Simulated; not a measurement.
# Pr10, PBE: a self-consistent calculation at fixed positions

Program: an electronic-structure code (development build), plane waves with its own PAW datasets. The system is an isolated atom, molecule or cluster in a periodic box.

## Input

Lengths are in Å, energies in eV and positions fractional. Keys for the starting density, mixing and convergence are left out.

```yaml
crystal:
  lattice:
    - [18.786922, 0.0, 0.0]
    - [0.0, 15.403554, 0.0]
    - [0.0, 0.0, 19.714886]
  atoms:
    - { symbol: Pr, position: [0.476792436, 0.541292307, 0.474477659] }
    - { symbol: Pr, position: [0.383590952, 0.619673278, 0.376388877] }
    - { symbol: Pr, position: [0.568754452, 0.45711731, 0.5707096] }
    - { symbol: Pr, position: [0.660575661, 0.381791848, 0.67093365] }
    - { symbol: Pr, position: [0.289386626, 0.69975833, 0.27798188] }
    - { symbol: Pr, position: [0.367556107, 0.390919886, 0.383398999] }
    - { symbol: Pr, position: [0.491184932, 0.455010838, 0.311721248] }
    - { symbol: Pr, position: [0.611107798, 0.517398308, 0.234583586] }
    - { symbol: Pr, position: [0.246170649, 0.329838044, 0.459253267] }
    - { symbol: Pr, position: [0.753829351, 0.30024167, 0.765416414] }
kpoints:
  mp_grid: { grid: [1, 1, 1], shift: [0.0, 0.0, 0.0] }
magnetization:
  spin_polarized: false
scf:
  occupations: { method: fermi_dirac }
  lower_state_search: "off"
hamiltonian:
  pseudopotentials: { kind: paw }
  xc: pbe
basis:
  ecutwfc: 420
```

## Result

- Free energy: -69315.9523 eV per cell, -6931.5952 eV per atom (its zero depends on the PAW datasets)
- Energy extrapolated to zero smearing: -69313.1550 eV per cell
- Valence electrons: 130
- k-points at the start of the run: 1
- Spin: not polarised

Electrons near each atom are the smooth valence density's integral over a sphere (radii in Å: Pr 1.40). The spheres may overlap, only waves up to 11 Å⁻¹ are summed, and the values aren't ionic charges.

| Atom | Electrons |
|---|---|
| Pr 1 | 10.67 |
| Pr 2 | 10.67 |
| Pr 3 | 10.65 |
| Pr 4 | 10.68 |
| Pr 5 | 10.48 |
| Pr 6 | 10.66 |
| Pr 7 | 10.68 |
| Pr 8 | 10.48 |
| Pr 9 | 10.48 |
| Pr 10 | 10.50 |

Long-wave Fourier components of the smooth valence density, as its integral over the cell times exp(-iG·r), in electrons:

| h k l | d, Å | Re | Im |
|---|---|---|---|
| 0 0 1 | 19.715 | -65.5 | -30.3 |
| 1 0 0 | 18.787 | -73.7 | -8.48 |
| 0 1 0 | 15.404 | -90.5 | -21.0 |
| 1 0 1 | 13.601 | -1.30 | 48.4 |
| 1 0 -1 | 13.601 | 85.9 | -6.45 |
| 0 1 1 | 12.138 | 77.6 | 38.1 |
| 0 1 -1 | 12.138 | 21.2 | -13.7 |
| 1 1 0 | 11.912 | 81.6 | 3.19 |
| 1 -1 0 | 11.912 | 42.2 | -1.46 |
| 1 1 1 | 10.195 | -18.8 | -24.4 |
| 1 1 -1 | 10.195 | -43.7 | -0.29 |
| 1 -1 1 | 10.195 | -14.0 | -41.7 |
| 1 -1 -1 | 10.195 | -66.5 | 24.4 |
| 0 0 2 | 9.857 | -18.6 | 26.6 |

This state isn't known to be the ground state.
